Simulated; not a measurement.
# K2MnF6Ge, PBE: a self-consistent calculation at fixed positions

Program: an electronic-structure code (development build), plane waves with its own PAW datasets. The cell is a known structure type with other elements put in, then strained and with its atoms displaced. It was generated, and needn't be a real material.

## Input

Lengths are in Å, energies in eV and positions fractional. Keys for the starting density, mixing and convergence are left out.

```yaml
crystal:
  lattice:
    - [-0.004521, 4.113161, 4.106356]
    - [4.101536, -0.001889, 4.103724]
    - [4.101211, 4.110203, -0.001564]
  atoms:
    - { symbol: K, position: [0.247935, 0.248516, 0.241432] }
    - { symbol: K, position: [0.738321, 0.748997, 0.756837] }
    - { symbol: Mn, position: [0.00576, 0.993174, 0.008864] }
    - { symbol: F, position: [0.76179, 0.257331, 0.226584] }
    - { symbol: F, position: [0.252247, 0.781334, 0.229899] }
    - { symbol: F, position: [0.254661, 0.761243, 0.743021] }
    - { symbol: F, position: [0.771252, 0.239988, 0.762014] }
    - { symbol: F, position: [0.237709, 0.235837, 0.752619] }
    - { symbol: F, position: [0.758955, 0.774815, 0.226591] }
    - { symbol: Ge, position: [0.485166, 0.519989, 0.49772] }
kpoints:
  mp_grid: { grid: [4, 4, 4], shift: [0.0, 0.5, 0.5] }
magnetization:
  spin_polarized: false
scf:
  occupations: { method: fermi_dirac }
  lower_state_search: "off"
hamiltonian:
  pseudopotentials: { kind: paw }
  xc: pbe
basis:
  ecutwfc: 420
```

## Result

- Free energy: -16124.2557 eV per cell, -1612.4256 eV per atom (its zero depends on the PAW datasets)
- Energy extrapolated to zero smearing: -16124.1232 eV per cell
- Valence electrons: 89
- k-points at the start of the run: 32
- Spin: not polarised

Electrons near each atom are the smooth valence density's integral over a sphere (radii in Å: K 1.40, Mn 1.40, F 0.96, Ge 1.40). The spheres may overlap, only waves up to 11 Å⁻¹ are summed, and the values aren't ionic charges.

| Atom | Electrons |
|---|---|
| K 1 | 7.83 |
| K 2 | 7.83 |
| Mn 3 | 15.21 |
| F 4 | 6.72 |
| F 5 | 6.75 |
| F 6 | 6.73 |
| F 7 | 6.71 |
| F 8 | 6.73 |
| F 9 | 6.74 |
| Ge 10 | 12.83 |

Long-wave Fourier components of the smooth valence density, as its integral over the cell times exp(-iG·r), in electrons:

| h k l | d, Å | Re | Im |
|---|---|---|---|
| 1 0 0 | 4.747 | 2.61 | -1.52 |
| 0 1 0 | 4.743 | 4.56 | 1.70 |
| 0 0 1 | 4.742 | 4.72 | -0.68 |
| 1 1 1 | 4.740 | 3.10 | -0.42 |
| 1 0 1 | 4.113 | 22.8 | 1.51 |
| 1 1 0 | 4.106 | 22.8 | -3.75 |
| 0 1 1 | 4.104 | 22.8 | -2.09 |
| 1 -1 0 | 2.907 | 18.5 | 2.01 |
| 2 1 1 | 2.906 | 18.9 | 1.55 |
| 0 1 -1 | 2.905 | 18.9 | 0.12 |
| 1 0 -1 | 2.904 | 18.7 | 2.41 |
| 1 1 2 | 2.903 | 18.6 | 0.75 |
| 1 2 1 | 2.901 | 18.5 | -2.00 |
| 2 0 1 | 2.480 | -0.88 | -2.56 |

This state isn't known to be the ground state.
